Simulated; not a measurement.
# Ru2Hf2, HSE06: a self-consistent calculation at fixed positions

Program: an electronic-structure code (development build), plane waves with its own PAW datasets. The cell is strained, with displaced atoms. It was generated, and needn't be a real material.

## Input

Lengths are in Å, energies in eV and positions fractional. Keys for the starting density, mixing and convergence are left out.

```yaml
crystal:
  lattice:
    - [6.258091, -0.020788, 0.008153]
    - [-0.010394, 3.12279, -0.025]
    - [0.004077, -0.025, 3.133712]
  atoms:
    - { symbol: Ru, position: [0.239676, 0.534611, 0.504896], spin: 2.0 }
    - { symbol: Ru, position: [0.762146, 0.459437, 0.534717], spin: 2.0 }
    - { symbol: Hf, position: [0.99906, 0.030087, 0.039892] }
    - { symbol: Hf, position: [0.488447, 0.992847, 0.029616] }
kpoints:
  mp_grid: { grid: [2, 4, 4], shift: [0, 0, 0] }
magnetization:
  spin_polarized: true
scf:
  occupations: { method: fermi_dirac, width: 0.1426 }
hamiltonian:
  pseudopotentials: { kind: paw }
  xc: hse06
basis:
  ecutwfc: 420
```

## Result

The hybrid ran on the mesh above. Its free energy and density were then corrected to a 3×6×6 mesh, by adding the change that a PBE run showed between the two meshes.

- Free energy: -43206.9855 eV per cell, -10801.7464 eV per atom (its zero depends on the PAW datasets)
- Valence electrons: 84
- k-points at the start of the run: 20
- Spin: collinear
- Total spin moment of the cell: about -0.1 μB

Electrons near each atom are the smooth valence density's integral over a sphere (radii in Å: Ru 1.40, Hf 1.40). The spheres may overlap, only waves up to 11 Å⁻¹ are summed, and the values aren't ionic charges. The spin moments are the program's own, from other spheres that don't overlap.

| Atom | Electrons | Spin moment, μB |
|---|---|---|
| Ru 1 | 15.64 | -0.12 |
| Ru 2 | 15.55 | -0.06 |
| Hf 3 | 24.52 | 0.01 |
| Hf 4 | 24.31 | 0.01 |

Long-wave Fourier components of the smooth valence density, as its integral over the cell times exp(-iG·r), in electrons:

| h k l | d, Å | Re | Im |
|---|---|---|---|
| 1 0 0 | 6.258 | 2.08 | -1.55 |
| 0 0 1 | 3.133 | 15.0 | -5.28 |
| 2 0 0 | 3.129 | 15.6 | 3.05 |
| 0 1 0 | 3.122 | 15.9 | -2.94 |
| 1 0 1 | 2.805 | -3.33 | -1.76 |
| 1 -1 0 | 2.801 | -5.80 | 2.91 |
| 1 0 -1 | 2.799 | 0.47 | 0.03 |
| 1 1 0 | 2.787 | 2.87 | -4.91 |
| 0 1 -1 | 2.230 | 39.6 | 5.79 |
| 2 -1 0 | 2.218 | 39.3 | 3.68 |
| 2 0 1 | 2.217 | 39.7 | -5.54 |
| 2 0 -1 | 2.211 | 39.2 | 9.39 |
| 2 1 0 | 2.203 | 39.8 | 0.25 |
| 0 1 1 | 2.194 | 38.5 | -8.97 |

This state isn't known to be the ground state.
